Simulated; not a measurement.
# Ni2Fe2S4, a composed functional: a self-consistent calculation at fixed positions

Program: an electronic-structure code (development build), plane waves with its own PAW datasets. The cell is a known structure type with other elements put in, at an estimated volume. It was generated, and needn't be a real material.

## Input

Lengths are in Å, energies in eV and positions fractional. Keys for the starting density, mixing and convergence are left out.

```yaml
crystal:
  lattice:
    - [0.0, 5.24723, 0.0]
    - [5.24723, 0.0, 0.0]
    - [2.623615, 2.623615, -5.137437]
  atoms:
    - { symbol: Ni, position: [0.0, 0.0, 0.0] }
    - { symbol: Ni, position: [0.75, 0.25, 0.5] }
    - { symbol: Fe, position: [0.5, 0.5, 0.0] }
    - { symbol: Fe, position: [0.25, 0.75, 0.5] }
    - { symbol: S, position: [0.375, 0.393, 0.75] }
    - { symbol: S, position: [0.607, 0.125, 0.25] }
    - { symbol: S, position: [0.875, 0.857, 0.75] }
    - { symbol: S, position: [0.143, 0.625, 0.25] }
kpoints:
  mp_grid: { grid: [4, 4, 4], shift: [0.0, 0.0, 0.0] }
magnetization:
  spin_polarized: false
scf:
  occupations: { method: cold, width: 0.0144 }
  lower_state_search: "off"
hamiltonian:
  pseudopotentials: { kind: paw }
  xc:
    exchange: { pbe: { weight: 1.0, kappa: 1.241, mu: 0.1877 } }
    correlation: lda
basis:
  ecutwfc: 420
```

## Result

- Free energy: -24378.7457 eV per cell, -3047.3432 eV per atom (its zero depends on the PAW datasets)
- Energy extrapolated to zero smearing: -24378.7457 eV per cell
- Valence electrons: 92
- k-points at the start of the run: 13
- Spin: not polarised

Electrons near each atom are the smooth valence density's integral over a sphere (radii in Å: Ni 1.38, Fe 1.40, S 1.32). The spheres may overlap, only waves up to 11 Å⁻¹ are summed, and the values aren't ionic charges.

| Atom | Electrons |
|---|---|
| Ni 1 | 17.62 |
| Ni 2 | 17.62 |
| Fe 3 | 16.09 |
| Fe 4 | 16.09 |
| S 5 | 5.55 |
| S 6 | 5.55 |
| S 7 | 5.55 |
| S 8 | 5.55 |

Long-wave Fourier components of the smooth valence density, as its integral over the cell times exp(-iG·r), in electrons:

| h k l | d, Å | Re | Im |
|---|---|---|---|
| 0 1 0 | 4.673 | 1.44 | -1.44 |
| 0 1 1 | 4.673 | 1.44 | 1.44 |
| 1 0 0 | 4.673 | 1.44 | 1.44 |
| 1 0 1 | 4.673 | 1.44 | -1.44 |
| 1 1 0 | 3.008 | 50.1 | 10.5 |
| 1 1 2 | 3.008 | 50.1 | -10.5 |
| 1 -1 1 | 3.008 | 50.1 | 10.5 |
| 1 -1 -1 | 3.008 | 50.1 | -10.5 |
| 0 1 2 | 2.868 | 2.56 | -2.56 |
| 0 1 -1 | 2.868 | 2.56 | 2.56 |
| 1 0 2 | 2.868 | 2.56 | 2.56 |
| 1 0 -1 | 2.868 | 2.56 | -2.56 |
| 0 2 1 | 2.624 | 38.6 | 0.00 |
| 2 0 1 | 2.624 | 38.6 | 0.00 |

This state isn't known to be the ground state.
